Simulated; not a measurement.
# Be3F6, a composed functional: a self-consistent calculation at fixed positions

Program: an electronic-structure code (development build), plane waves with its own PAW datasets. The cell is a known structure type with other elements put in, at an estimated volume, with no exact symmetry. It was generated, and needn't be a real material.

## Input

Lengths are in Å, energies in eV and positions fractional. Keys for the starting density, mixing and convergence are left out.

```yaml
crystal:
  lattice:
    - [2.54303276, 4.32713217, 0.05054879]
    - [-2.40728619, 4.24875871, 0.00479282]
    - [0.05023804, 0.03508221, 5.51905791]
  atoms:
    - { symbol: Be, position: [0.503533, 0.502189, 0.989365] }
    - { symbol: Be, position: [0.527574, 0.989486, 0.321476] }
    - { symbol: Be, position: [0.983185, 0.489127, 0.644038] }
    - { symbol: F, position: [0.188903, 0.212716, 0.501091] }
    - { symbol: F, position: [0.805488, 0.409109, 0.830976] }
    - { symbol: F, position: [0.590296, 0.175547, 0.18] }
    - { symbol: F, position: [0.790265, 0.794226, 0.49903] }
    - { symbol: F, position: [0.189346, 0.600167, 0.85188] }
    - { symbol: F, position: [0.417052, 0.804218, 0.180668] }
kpoints:
  mp_grid: { grid: [4, 4, 3], shift: [0.0, 0.0, 0.0] }
magnetization:
  spin_polarized: false
scf:
  occupations: { method: fermi_dirac }
  lower_state_search: "off"
hamiltonian:
  pseudopotentials: { kind: paw }
  xc:
    exchange: { pbe: { weight: 1.0, kappa: 0.749, mu: 0.1088 } }
    correlation: { pbe: { weight: 1.0, beta: 0.0579 } }
basis:
  ecutwfc: 420
```

## Result

- Free energy: -5066.6948 eV per cell, -562.9661 eV per atom (its zero depends on the PAW datasets)
- Energy extrapolated to zero smearing: -5066.6948 eV per cell
- Valence electrons: 48
- k-points at the start of the run: 26
- Spin: not polarised

Electrons near each atom are the smooth valence density's integral over a sphere (radii in Å: Be 1.31, F 0.96). The spheres may overlap, only waves up to 11 Å⁻¹ are summed, and the values aren't ionic charges.

| Atom | Electrons |
|---|---|
| Be 1 | 3.90 |
| Be 2 | 6.63 |
| Be 3 | 5.69 |
| F 4 | 6.80 |
| F 5 | 6.80 |
| F 6 | 6.84 |
| F 7 | 6.81 |
| F 8 | 6.74 |
| F 9 | 6.80 |

Long-wave Fourier components of the smooth valence density, as its integral over the cell times exp(-iG·r), in electrons:

| h k l | d, Å | Re | Im |
|---|---|---|---|
| 0 0 1 | 5.518 | -0.54 | -0.96 |
| 1 0 0 | 4.345 | -3.12 | 0.77 |
| 1 1 0 | 4.286 | -6.72 | -0.50 |
| 0 1 0 | 4.228 | -2.98 | 0.57 |
| 1 0 1 | 3.451 | -6.40 | 12.8 |
| 1 1 1 | 3.405 | 13.7 | 2.06 |
| 1 0 -1 | 3.378 | -6.13 | -14.2 |
| 0 1 -1 | 3.371 | -7.01 | 13.9 |
| 1 1 -1 | 3.365 | 12.3 | 0.17 |
| 0 1 1 | 3.341 | -6.15 | -12.4 |
| 0 0 2 | 2.759 | -0.51 | 1.39 |
| 2 1 0 | 2.509 | -4.21 | -1.10 |
| 1 -1 0 | 2.474 | -6.37 | 1.29 |
| 1 2 0 | 2.441 | -5.12 | 1.28 |

This state isn't known to be the ground state.
